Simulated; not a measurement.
# Y2Zn2, HSE06: a self-consistent calculation at fixed positions

Program: an electronic-structure code (development build), plane waves with its own PAW datasets. The cell is strained, with displaced atoms. It was generated, and needn't be a real material.

## Input

Lengths are in Å, energies in eV and positions fractional. Keys for the starting density, mixing and convergence are left out.

```yaml
crystal:
  lattice:
    - [3.629048, 0.043913, -3.629663]
    - [0.051324, 3.662638, 0.007411]
    - [3.567386, 0.058735, 3.568001]
  atoms:
    - { symbol: "Y", position: [0.988753, 0.004118, 0.993961] }
    - { symbol: "Y", position: [0.496714, 0.969027, 0.506919] }
    - { symbol: Zn, position: [0.994062, 0.506007, 0.509101] }
    - { symbol: Zn, position: [0.501316, 0.505455, 0.010234] }
kpoints:
  mp_grid: { grid: [2, 3, 3], shift: [0, 0, 0] }
magnetization:
  spin_polarized: false
scf:
  occupations: { method: gaussian, width: 0.0204 }
hamiltonian:
  pseudopotentials: { kind: paw }
  xc: hse06
basis:
  ecutwfc: 420
```

## Result

The hybrid ran on the mesh above. Its free energy and density were then corrected to a 4×5×4 mesh, by adding the change that a PBE run showed between the two meshes.

- Free energy: -14341.5760 eV per cell, -3585.3940 eV per atom (its zero depends on the PAW datasets)
- Valence electrons: 46
- k-points at the start of the run: 10
- Spin: not polarised

Electrons near each atom are the smooth valence density's integral over a sphere (radii in Å: Y 1.40, Zn 1.40). The spheres may overlap, only waves up to 11 Å⁻¹ are summed, and the values aren't ionic charges.

| Atom | Electrons |
|---|---|
| Y 1 | 8.81 |
| Y 2 | 8.81 |
| Zn 3 | 11.20 |
| Zn 4 | 11.20 |

Long-wave Fourier components of the smooth valence density, as its integral over the cell times exp(-iG·r), in electrons:

| h k l | d, Å | Re | Im |
|---|---|---|---|
| 1 0 0 | 5.132 | -0.03 | 0.89 |
| 0 0 1 | 5.045 | -0.01 | 0.59 |
| 0 1 0 | 3.662 | -6.13 | 1.76 |
| 1 0 -1 | 3.598 | -6.13 | -0.80 |
| 1 0 1 | 3.597 | -6.20 | 1.41 |
| 1 1 0 | 3.005 | 0.11 | -1.23 |
| 0 1 1 | 2.996 | 0.06 | -0.68 |
| 1 -1 0 | 2.957 | 0.08 | 0.96 |
| 0 1 -1 | 2.931 | 0.14 | -1.58 |
| 1 1 1 | 2.603 | 24.0 | -0.19 |
| 1 -1 -1 | 2.572 | 23.7 | 1.41 |
| 2 0 0 | 2.566 | 23.8 | 1.22 |
| 1 1 -1 | 2.561 | 23.6 | 1.70 |
| 1 -1 1 | 2.530 | 23.4 | -0.49 |

This state isn't known to be the ground state.
